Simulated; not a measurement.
# Ba2BiNdO6, a composed functional: a self-consistent calculation at fixed positions

Program: an electronic-structure code (development build), plane waves with its own PAW datasets. The cell is a known structure type with other elements put in, at an estimated volume. It was generated, and needn't be a real material.

## Input

Lengths are in Å, energies in eV and positions fractional. Keys for the starting density, mixing and convergence are left out.

```yaml
crystal:
  lattice:
    - [0.0, 4.306415, 4.306415]
    - [4.306415, 0.0, 4.306415]
    - [4.306415, 4.306415, 0.0]
  atoms:
    - { symbol: Ba, position: [0.25, 0.25, 0.25] }
    - { symbol: Ba, position: [0.75, 0.75, 0.75] }
    - { symbol: Bi, position: [0.0, 0.0, 0.0] }
    - { symbol: Nd, position: [0.5, 0.5, 0.5] }
    - { symbol: O, position: [0.754, 0.246, 0.246] }
    - { symbol: O, position: [0.246, 0.754, 0.246] }
    - { symbol: O, position: [0.246, 0.754, 0.754] }
    - { symbol: O, position: [0.754, 0.246, 0.754] }
    - { symbol: O, position: [0.246, 0.246, 0.754] }
    - { symbol: O, position: [0.754, 0.754, 0.246] }
kpoints:
  mp_grid: { grid: [4, 4, 4], shift: [0.0, 0.0, 0.0] }
magnetization:
  spin_polarized: false
scf:
  occupations: { method: fermi_dirac }
  lower_state_search: "off"
hamiltonian:
  pseudopotentials: { kind: paw }
  xc: { exchange: { pbe: 0.69, slater: 0.31 }, correlation: lyp }
basis:
  ecutwfc: 420
```

## Result

- Free energy: -34622.9156 eV per cell, -3462.2916 eV per atom (its zero depends on the PAW datasets)
- Energy extrapolated to zero smearing: -34622.7392 eV per cell
- Valence electrons: 85
- k-points at the start of the run: 8
- Spin: not polarised

Electrons near each atom are the smooth valence density's integral over a sphere (radii in Å: Ba 1.40, Bi 1.40, Nd 1.40, O 0.95). The spheres may overlap, only waves up to 11 Å⁻¹ are summed, and the values aren't ionic charges.

| Atom | Electrons |
|---|---|
| Ba 1 | 7.32 |
| Ba 2 | 7.32 |
| Bi 3 | 13.22 |
| Nd 4 | 11.98 |
| O 5 | 5.67 |
| O 6 | 5.67 |
| O 7 | 5.67 |
| O 8 | 5.67 |
| O 9 | 5.67 |
| O 10 | 5.67 |

Long-wave Fourier components of the smooth valence density, as the integral over the cell of the density times exp(-iG·r), in electrons:

| h k l | d, Å | Re | Im |
|---|---|---|---|
| 0 0 1 | 4.973 | 1.97 | 0.00 |
| 0 1 0 | 4.973 | 1.97 | 0.00 |
| 1 0 0 | 4.973 | 1.97 | 0.00 |
| 1 1 1 | 4.973 | 1.97 | 0.00 |
| 0 1 1 | 4.306 | 19.2 | 0.00 |
| 1 0 1 | 4.306 | 19.2 | 0.00 |
| 1 1 0 | 4.306 | 19.2 | 0.00 |
| 0 1 -1 | 3.045 | 12.5 | 0.00 |
| 1 0 -1 | 3.045 | 12.5 | 0.00 |
| 1 1 2 | 3.045 | 12.5 | 0.00 |
| 1 -1 0 | 3.045 | 12.5 | 0.00 |
| 1 2 1 | 3.045 | 12.5 | 0.00 |
| 2 1 1 | 3.045 | 12.5 | 0.00 |
| 0 1 2 | 2.597 | 1.14 | 0.00 |

This state isn't known to be the ground state. Spin polarisation was switched off, and a magnetic state may lie much lower.
